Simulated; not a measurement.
# Pb2K2Sb2, PBE: a self-consistent calculation at fixed positions

Program: an electronic-structure code (development build), plane waves with its own PAW datasets. The cell is a known structure type with other elements put in, then strained and with its atoms displaced. It was generated, and needn't be a real material.

## Input

Lengths are in Å, energies in eV and positions fractional. Keys for the starting density, mixing and convergence are left out.

```yaml
crystal:
  lattice:
    - [5.077443, 0.042934, 0.018626]
    - [0.042934, 5.09223, -0.01949]
    - [0.031748, -0.03322, 8.533935]
  atoms:
    - { symbol: Pb, position: [0.981472, 0.01498, 0.010499] }
    - { symbol: Pb, position: [0.495782, 0.514787, 0.009686] }
    - { symbol: K, position: [0.50603, 0.021976, 0.634875] }
    - { symbol: K, position: [0.020821, 0.541371, 0.343436] }
    - { symbol: Sb, position: [0.505551, 0.98938, 0.20982] }
    - { symbol: Sb, position: [0.007381, 0.482861, 0.807621] }
kpoints:
  mp_grid: { grid: [4, 4, 2], shift: [0.0, 0.5, 0.0] }
magnetization:
  spin_polarized: false
scf:
  occupations: { method: fermi_dirac }
  lower_state_search: "off"
hamiltonian:
  pseudopotentials: { kind: paw }
  xc: pbe
basis:
  ecutwfc: 420
```

## Result

- Free energy: -39858.4083 eV per cell, -6643.0680 eV per atom (its zero depends on the PAW datasets)
- Energy extrapolated to zero smearing: -39858.3743 eV per cell
- Valence electrons: 76
- k-points at the start of the run: 16
- Spin: not polarised

Electrons near each atom are the smooth valence density's integral over a sphere (radii in Å: Pb 1.40, K 1.40, Sb 1.40). The spheres may overlap, only waves up to 11 Å⁻¹ are summed, and the values aren't ionic charges.

| Atom | Electrons |
|---|---|
| Pb 1 | 12.06 |
| Pb 2 | 12.06 |
| K 3 | 7.81 |
| K 4 | 7.82 |
| Sb 5 | 13.15 |
| Sb 6 | 13.11 |

Long-wave Fourier components of the smooth valence density, as its integral over the cell times exp(-iG·r), in electrons:

| h k l | d, Å | Re | Im |
|---|---|---|---|
| 0 0 1 | 8.534 | 24.1 | -2.76 |
| 0 1 0 | 5.092 | 0.22 | 0.32 |
| 1 0 0 | 5.077 | -0.14 | 0.19 |
| 0 1 -1 | 4.388 | -5.94 | 11.2 |
| 1 0 1 | 4.378 | 1.91 | 12.7 |
| 0 1 1 | 4.357 | 1.98 | -12.3 |
| 1 0 -1 | 4.349 | 1.81 | -10.4 |
| 0 0 2 | 4.267 | -2.12 | -0.92 |
| 1 1 0 | 3.626 | -13.8 | 1.90 |
| 1 -1 0 | 3.565 | -14.2 | 4.12 |
| 1 1 -1 | 3.337 | 15.9 | -1.90 |
| 1 1 1 | 3.337 | 18.4 | -2.97 |
| 1 -1 1 | 3.302 | 16.6 | 3.96 |
| 0 1 -2 | 3.283 | 1.17 | 20.8 |

This state isn't known to be the ground state.
